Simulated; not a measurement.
# Dy4Ge4OsAl, PBE: a self-consistent calculation at fixed positions

Program: an electronic-structure code (development build), plane waves with its own PAW datasets. The cell is a crystal's, with a point defect. It was generated, and needn't be a real material.

## Input

Lengths are in Å, energies in eV and positions fractional. Keys for the starting density, mixing and convergence are left out.

```yaml
crystal:
  lattice:
    - [7.079017, 0.01095, 0.076115]
    - [0.01095, 7.077206, 0.167599]
    - [0.046532, 0.10246, 4.240403]
  atoms:
    - { symbol: Dy, position: [0.213514, 0.688946, 0.502053] }
    - { symbol: Dy, position: [0.337958, 0.183281, 0.539851] }
    - { symbol: Dy, position: [0.814674, 0.331993, 0.496083] }
    - { symbol: Dy, position: [0.66933, 0.829153, 0.467314] }
    - { symbol: Ge, position: [0.588994, 0.102551, 0.984915] }
    - { symbol: Ge, position: [0.875078, 0.620987, 0.982213] }
    - { symbol: Ge, position: [0.377169, 0.882483, 0.995643] }
    - { symbol: Ge, position: [0.134911, 0.349484, 0.002109] }
    - { symbol: Os, position: [0.982401, 0.019351, 0.004997] }
    - { symbol: Al, position: [0.482459, 0.490979, 0.028608] }
kpoints:
  mp_grid: { grid: [3, 3, 4], shift: [0.0, 0.0, 0.5] }
magnetization:
  spin_polarized: false
scf:
  occupations: { method: fermi_dirac, width: 0.1009 }
  lower_state_search: "off"
hamiltonian:
  pseudopotentials: { kind: paw }
  xc: pbe
basis:
  ecutwfc: 420
```

## Result

- Free energy: -71513.1918 eV per cell, -7151.3192 eV per atom (its zero depends on the PAW datasets)
- Energy extrapolated to zero smearing: -71511.6804 eV per cell
- Valence electrons: 155
- k-points at the start of the run: 18
- Spin: not polarised

Electrons near each atom are the smooth valence density's integral over a sphere (radii in Å: Dy 1.40, Ge 1.40, Os 1.40, Al 1.40). The spheres may overlap, only waves up to 11 Å⁻¹ are summed, and the values aren't ionic charges.

| Atom | Electrons |
|---|---|
| Dy 1 | 17.94 |
| Dy 2 | 18.08 |
| Dy 3 | 17.92 |
| Dy 4 | 17.97 |
| Ge 5 | 13.42 |
| Ge 6 | 12.99 |
| Ge 7 | 13.42 |
| Ge 8 | 13.16 |
| Os 9 | 14.50 |
| Al 10 | 1.96 |

Long-wave Fourier components of the smooth valence density, as its integral over the cell times exp(-iG·r), in electrons:

| h k l | d, Å | Re | Im |
|---|---|---|---|
| 1 0 0 | 7.078 | 2.50 | -1.96 |
| 0 1 0 | 7.071 | 15.3 | -2.13 |
| 1 1 0 | 5.008 | -23.8 | -3.72 |
| 1 -1 0 | 4.997 | -21.9 | 2.39 |
| 0 0 1 | 4.236 | -2.39 | 2.41 |
| 0 1 1 | 3.713 | 17.3 | -2.15 |
| 1 0 1 | 3.670 | 17.8 | -1.91 |
| 1 0 -1 | 3.601 | 7.96 | 0.16 |
| 0 1 -1 | 3.560 | 7.42 | -2.59 |
| 2 0 0 | 3.539 | -21.2 | 8.40 |
| 0 2 0 | 3.535 | -22.1 | 1.02 |
| 1 1 1 | 3.316 | -8.43 | -3.05 |
| 1 -1 -1 | 3.261 | -2.32 | 1.13 |
| 1 -1 1 | 3.202 | 10.4 | -1.19 |

This state isn't known to be the ground state.
